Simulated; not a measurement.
# Ce2Si2Os2, PBE +U: a self-consistent calculation at fixed positions

Program: an electronic-structure code (development build), plane waves with its own PAW datasets. The cell matches entry 1536483 of the Crystallography Open Database, at 1.020 times its volume per atom.

## Input

Lengths are in Å, energies in eV and positions fractional. Keys for the starting density, mixing and convergence are left out.

```yaml
crystal:
  lattice:
    - [4.18703712, 0.0, 0.0]
    - [0.0, 4.18703712, 0.0]
    - [0.0, 0.0, 6.98980494]
  atoms:
    - { symbol: Ce, position: [0.25, 0.25, 0.679], spin: 1.0 }
    - { symbol: Ce, position: [0.75, 0.75, 0.321], spin: 1.0 }
    - { symbol: Si, position: [0.25, 0.25, 0.175], spin: 0.0 }
    - { symbol: Si, position: [0.75, 0.75, 0.825], spin: 0.0 }
    - { symbol: Os, position: [0.75, 0.25, 0.0], spin: 2.0 }
    - { symbol: Os, position: [0.25, 0.75, 0.0], spin: 2.0 }
kpoints:
  mp_grid: { grid: [4, 4, 3], shift: [0.5, 0.5, 0.5] }
magnetization:
  spin_polarized: true
scf:
  occupations: { method: gaussian, width: 0.042 }
hamiltonian:
  pseudopotentials: { kind: paw }
  xc: pbe
  hubbard:
    projectors: all-electron-ortho-atomic
    sites: [{ species: Ce, l: f, u_eff: 7.16 }]
basis:
  ecutwfc: 420
```

## Result

- Free energy: -37193.7968 eV per cell, -6198.9661 eV per atom (its zero depends on the PAW datasets)
- Energy extrapolated to zero smearing: -37193.7946 eV per cell
- Valence electrons: 64
- k-points at the start of the run: 6
- Spin: collinear
- Total spin moment of the cell: about 2.3 μB

Electrons near each atom are the smooth valence density's integral over a sphere (radii in Å: Ce 1.40, Si 1.40, Os 1.40). The spheres may overlap, only waves up to 11 Å⁻¹ are summed, and the values aren't ionic charges. The spin moments are the program's own, from other spheres that don't overlap.

| Atom | Electrons | Spin moment, μB |
|---|---|---|
| Ce 1 | 9.40 | 1.03 |
| Ce 2 | 9.40 | 1.03 |
| Si 3 | 3.97 | 0.00 |
| Si 4 | 3.97 | 0.00 |
| Os 5 | 15.18 | -0.02 |
| Os 6 | 15.18 | -0.02 |

Long-wave Fourier components of the smooth valence density, as its integral over the cell times exp(-iG·r), in electrons:

| h k l | d, Å | Re | Im |
|---|---|---|---|
| 0 0 1 | 6.990 | 23.2 | 0.00 |
| 0 1 1 | 3.592 | 7.79 | 0.00 |
| 0 1 -1 | 3.592 | -7.79 | 0.00 |
| 1 0 1 | 3.592 | 7.79 | 0.00 |
| 1 0 -1 | 3.592 | -7.79 | 0.00 |
| 0 0 2 | 3.495 | 11.6 | 0.00 |
| 1 1 0 | 2.961 | 6.88 | 0.00 |
| 1 -1 0 | 2.961 | -6.88 | 0.00 |
| 1 1 1 | 2.726 | 19.0 | 0.00 |
| 1 1 -1 | 2.726 | 19.0 | 0.00 |
| 1 -1 1 | 2.726 | -19.0 | 0.00 |
| 1 -1 -1 | 2.726 | -19.0 | 0.00 |
| 0 1 2 | 2.683 | -6.90 | 0.00 |
| 0 1 -2 | 2.683 | 6.90 | 0.00 |

This state isn't known to be the ground state. An open f shell has many self-consistent states, and a run often ends in a higher one.
